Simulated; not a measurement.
# Ca2IP, r2SCAN: a self-consistent calculation at fixed positions

Program: an electronic-structure code (development build), plane waves with its own PAW datasets. The cell is disordered. It was generated, and needn't be a real material.

## Input

Lengths are in Å, energies in eV and positions fractional. Keys for the starting density, mixing and convergence are left out.

```yaml
crystal:
  lattice:
    - [5.504207, 0.087679, 0.388783]
    - [1.059119, 5.448004, 0.421676]
    - [-0.504319, -0.250805, 4.061709]
  atoms:
    - { symbol: Ca, position: [0.718693, 0.743855, 0.52597] }
    - { symbol: Ca, position: [0.19739, 0.029481, 0.908787] }
    - { symbol: I, position: [0.660042, 0.257597, 0.144217] }
    - { symbol: P, position: [0.262641, 0.515933, 0.633828] }
kpoints:
  mp_grid: { grid: [4, 4, 5], shift: [0.5, 0.5, 0.0] }
magnetization:
  spin_polarized: false
scf:
  occupations: { method: fermi_dirac }
  lower_state_search: "off"
hamiltonian:
  pseudopotentials: { kind: paw }
  xc: r2scan
basis:
  ecutwfc: 500
```

## Result

- Free energy: -11932.9675 eV per cell, -2983.2419 eV per atom (its zero depends on the PAW datasets)
- Energy extrapolated to zero smearing: -11932.9406 eV per cell
- Valence electrons: 42
- k-points at the start of the run: 40
- Spin: not polarised

Electrons near each atom are the smooth valence density's integral over a sphere (radii in Å: Ca 1.40, I 1.40, P 1.39). The spheres may overlap, only waves up to 11 Å⁻¹ are summed, and the values aren't ionic charges.

| Atom | Electrons |
|---|---|
| Ca 1 | 8.37 |
| Ca 2 | 8.37 |
| I 3 | 15.14 |
| P 4 | 4.28 |

Long-wave Fourier components of the smooth valence density, as the integral over the cell of the density times exp(-iG·r), in electrons:

| h k l | d, Å | Re | Im |
|---|---|---|---|
| 0 1 0 | 5.441 | 2.85 | -7.33 |
| 1 0 0 | 5.387 | -6.73 | 8.31 |
| 1 1 0 | 4.309 | 6.06 | 1.02 |
| 0 0 1 | 4.095 | 4.68 | -2.74 |
| 1 -1 0 | 3.479 | -0.30 | -8.48 |
| 1 0 -1 | 3.347 | -11.9 | -8.83 |
| 0 1 1 | 3.277 | -2.83 | -11.8 |
| 0 1 -1 | 3.267 | 15.4 | -15.6 |
| 1 0 1 | 3.179 | 10.1 | 1.74 |
| 1 1 -1 | 3.029 | 5.41 | 5.72 |
| 1 1 1 | 2.910 | 16.8 | -8.27 |
| 0 2 0 | 2.720 | -8.39 | -1.84 |
| 1 -1 -1 | 2.700 | -4.74 | -16.8 |
| 2 0 0 | 2.693 | -13.9 | -13.1 |

This state isn't known to be the ground state.
